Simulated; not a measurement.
# Pb4S4, PBE: a self-consistent calculation at fixed positions

Program: an electronic-structure code (development build), plane waves with its own PAW datasets. The cell is strained, with displaced atoms. It was generated, and needn't be a real material.

## Input

Lengths are in Å, energies in eV and positions fractional. Keys for the starting density, mixing and convergence are left out.

```yaml
crystal:
  lattice:
    - [-5.878024, 0.154765, 0.026317]
    - [-0.026317, -0.007284, 6.006029]
    - [2.797405, 5.570489, -3.023457]
  atoms:
    - { symbol: Pb, position: [0.015229, 0.018973, 0.003423] }
    - { symbol: Pb, position: [0.511468, 0.525155, 0.019785] }
    - { symbol: Pb, position: [0.76731, 0.235778, 0.526603] }
    - { symbol: Pb, position: [0.272516, 0.744463, 0.515882] }
    - { symbol: S, position: [0.805215, 0.739446, 0.49601] }
    - { symbol: S, position: [0.256312, 0.266881, 0.505525] }
    - { symbol: S, position: [0.027135, 0.493681, 0.975707] }
    - { symbol: S, position: [0.516247, 0.066162, 0.081514] }
kpoints:
  mp_grid: { grid: [4, 4, 3], shift: [0.5, 0.0, 0.5] }
magnetization:
  spin_polarized: false
scf:
  occupations: { method: cold, width: 0.0104 }
  lower_state_search: "off"
hamiltonian:
  pseudopotentials: { kind: paw }
  xc: pbe
basis:
  ecutwfc: 420
```

## Result

- Free energy: -51236.8701 eV per cell, -6404.6088 eV per atom (its zero depends on the PAW datasets)
- Energy extrapolated to zero smearing: -51236.8701 eV per cell
- Valence electrons: 80
- k-points at the start of the run: 24
- Spin: not polarised

Electrons near each atom are the smooth valence density's integral over a sphere (radii in Å: Pb 1.40, S 1.32). The spheres may overlap, only waves up to 11 Å⁻¹ are summed, and the values aren't ionic charges.

| Atom | Electrons |
|---|---|
| Pb 1 | 11.90 |
| Pb 2 | 11.92 |
| Pb 3 | 12.02 |
| Pb 4 | 11.89 |
| S 5 | 5.32 |
| S 6 | 5.29 |
| S 7 | 5.34 |
| S 8 | 5.32 |

Long-wave Fourier components of the smooth valence density, as its integral over the cell times exp(-iG·r), in electrons:

| h k l | d, Å | Re | Im |
|---|---|---|---|
| 0 0 1 | 5.638 | -0.58 | -0.23 |
| 1 0 0 | 5.326 | 0.98 | -0.80 |
| 0 1 -1 | 5.307 | -0.82 | 0.05 |
| 0 1 0 | 5.295 | -0.54 | -1.65 |
| 1 0 -1 | 5.097 | -0.45 | -4.32 |
| 1 1 -1 | 4.217 | -0.19 | -4.79 |
| 1 -1 0 | 4.180 | 0.24 | 2.95 |
| 1 1 0 | 3.438 | 20.8 | -1.37 |
| 1 -1 1 | 3.424 | 20.1 | -3.65 |
| 1 1 -2 | 3.319 | 20.7 | 3.10 |
| 1 -1 -1 | 3.295 | 21.6 | 1.01 |
| 1 0 1 | 3.246 | -0.33 | 2.55 |
| 0 1 -2 | 3.190 | 0.86 | 1.62 |
| 0 1 1 | 3.182 | -0.12 | -1.80 |

This state isn't known to be the ground state.
